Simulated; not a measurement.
# CaC2H6, r2SCAN: a self-consistent calculation at fixed positions

Program: an electronic-structure code (development build), plane waves with its own PAW datasets. The system is an isolated atom, molecule or cluster in a periodic box.

## Input

Lengths are in Å, energies in eV and positions fractional. Keys for the starting density, mixing and convergence are left out.

```yaml
crystal:
  lattice:
    - [15.281418, 0.0, 0.0]
    - [0.0, 15.281418, 0.0]
    - [0.0, 0.0, 15.281418]
  atoms:
    - { symbol: Ca, position: [0.5, 0.5, 0.5] }
    - { symbol: C, position: [0.5, 0.5, 0.658383842] }
    - { symbol: H, position: [0.5, 0.567332705, 0.681922234] }
    - { symbol: H, position: [0.441688167, 0.466333648, 0.681922234] }
    - { symbol: H, position: [0.558311833, 0.466333648, 0.681922234] }
    - { symbol: C, position: [0.5, 0.5, 0.341616158] }
    - { symbol: H, position: [0.5, 0.567332705, 0.318077766] }
    - { symbol: H, position: [0.558311833, 0.466333648, 0.318077766] }
    - { symbol: H, position: [0.441688167, 0.466333648, 0.318077766] }
kpoints:
  mp_grid: { grid: [1, 1, 1], shift: [0.0, 0.0, 0.0] }
magnetization:
  spin_polarized: false
scf:
  occupations: { method: gaussian, width: 0.1091 }
  lower_state_search: "off"
hamiltonian:
  pseudopotentials: { kind: paw }
  xc: r2scan
basis:
  ecutwfc: 500
```

## Result

- Free energy: -2420.0587 eV per cell, -268.8954 eV per atom (its zero depends on the PAW datasets)
- Energy extrapolated to zero smearing: -2420.0587 eV per cell
- Valence electrons: 24
- k-points at the start of the run: 1
- Spin: not polarised

Electrons near each atom are the smooth valence density's integral over a sphere (radii in Å: Ca 1.40, C 1.06, H 0.66). The spheres may overlap, only waves up to 11 Å⁻¹ are summed, and the values aren't ionic charges.

| Atom | Electrons |
|---|---|
| Ca 1 | 8.39 |
| C 2 | 4.40 |
| H 3 | 0.87 |
| H 4 | 0.87 |
| H 5 | 0.87 |
| C 6 | 4.40 |
| H 7 | 0.87 |
| H 8 | 0.87 |
| H 9 | 0.87 |

Long-wave Fourier components of the smooth valence density, as its integral over the cell times exp(-iG·r), in electrons:

| h k l | d, Å | Re | Im |
|---|---|---|---|
| 0 0 1 | 15.281 | -16.1 | 0.00 |
| 0 1 0 | 15.281 | -23.3 | -0.02 |
| 1 0 0 | 15.281 | -23.3 | 0.00 |
| 0 1 1 | 10.806 | 15.6 | 0.01 |
| 0 1 -1 | 10.806 | 15.6 | 0.01 |
| 1 0 1 | 10.806 | 15.6 | 0.00 |
| 1 0 -1 | 10.806 | 15.6 | 0.00 |
| 1 1 0 | 10.806 | 22.5 | -0.03 |
| 1 -1 0 | 10.806 | 22.5 | 0.03 |
| 1 1 1 | 8.823 | -15.2 | 0.01 |
| 1 1 -1 | 8.823 | -15.2 | 0.01 |
| 1 -1 1 | 8.823 | -15.2 | -0.01 |
| 1 -1 -1 | 8.823 | -15.2 | -0.01 |
| 0 0 2 | 7.641 | 1.36 | 0.00 |

This state isn't known to be the ground state.
